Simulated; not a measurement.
# In2ZnF4, PBE: a self-consistent calculation at fixed positions

Program: an electronic-structure code (development build), plane waves with its own PAW datasets. The cell is a known structure type with other elements put in, then strained and with its atoms displaced. It was generated, and needn't be a real material.

## Input

Lengths are in Å, energies in eV and positions fractional. Keys for the starting density, mixing and convergence are left out.

```yaml
crystal:
  lattice:
    - [0.016854, 5.11763, -0.087946]
    - [4.841309, 0.016854, -0.133154]
    - [2.562192, 2.655159, -4.862163]
  atoms:
    - { symbol: In, position: [0.491866, 0.512613, 0.011091] }
    - { symbol: In, position: [0.706461, 0.236086, 0.542422] }
    - { symbol: Zn, position: [0.037535, 0.979815, 0.998029] }
    - { symbol: F, position: [0.36678, 0.388321, 0.765321] }
    - { symbol: F, position: [0.589064, 0.08855, 0.27622] }
    - { symbol: F, position: [0.868771, 0.881141, 0.727954] }
    - { symbol: F, position: [0.128944, 0.631295, 0.243315] }
kpoints:
  mp_grid: { grid: [4, 4, 4], shift: [0.0, 0.5, 0.0] }
magnetization:
  spin_polarized: false
scf:
  occupations: { method: cold, width: 0.2911 }
  lower_state_search: "off"
hamiltonian:
  pseudopotentials: { kind: paw }
  xc: pbe
basis:
  ecutwfc: 420
```

## Result

- Free energy: -17745.8239 eV per cell, -2535.1177 eV per atom (its zero depends on the PAW datasets)
- Energy extrapolated to zero smearing: -17745.8174 eV per cell
- Valence electrons: 66
- k-points at the start of the run: 32
- Spin: not polarised

Electrons near each atom are the smooth valence density's integral over a sphere (radii in Å: In 1.40, Zn 1.40, F 0.96). The spheres may overlap, only waves up to 11 Å⁻¹ are summed, and the values aren't ionic charges.

| Atom | Electrons |
|---|---|
| In 1 | 11.65 |
| In 2 | 11.63 |
| Zn 3 | 11.23 |
| F 4 | 6.75 |
| F 5 | 6.66 |
| F 6 | 6.75 |
| F 7 | 6.76 |

Long-wave Fourier components of the smooth valence density, as its integral over the cell times exp(-iG·r), in electrons:

| h k l | d, Å | Re | Im |
|---|---|---|---|
| 0 0 1 | 4.744 | 9.31 | 2.05 |
| 1 0 1 | 4.571 | -1.09 | -12.6 |
| 1 0 0 | 4.437 | -3.76 | 5.28 |
| 0 1 1 | 4.408 | 0.85 | 10.8 |
| 0 1 0 | 4.215 | 1.94 | -5.91 |
| 1 1 1 | 3.523 | 8.83 | -1.01 |
| 1 -1 0 | 3.505 | 8.32 | -2.55 |
| 1 1 2 | 2.920 | 23.9 | -24.2 |
| 1 -1 -1 | 2.841 | 22.7 | -19.3 |
| 1 -1 1 | 2.798 | 21.0 | 17.9 |
| 1 1 0 | 2.745 | 19.7 | 21.6 |
| 1 0 2 | 2.734 | 3.89 | 3.47 |
| 0 1 2 | 2.716 | 0.50 | -4.84 |
| 1 0 -1 | 2.648 | 5.31 | -10.7 |

This state isn't known to be the ground state.
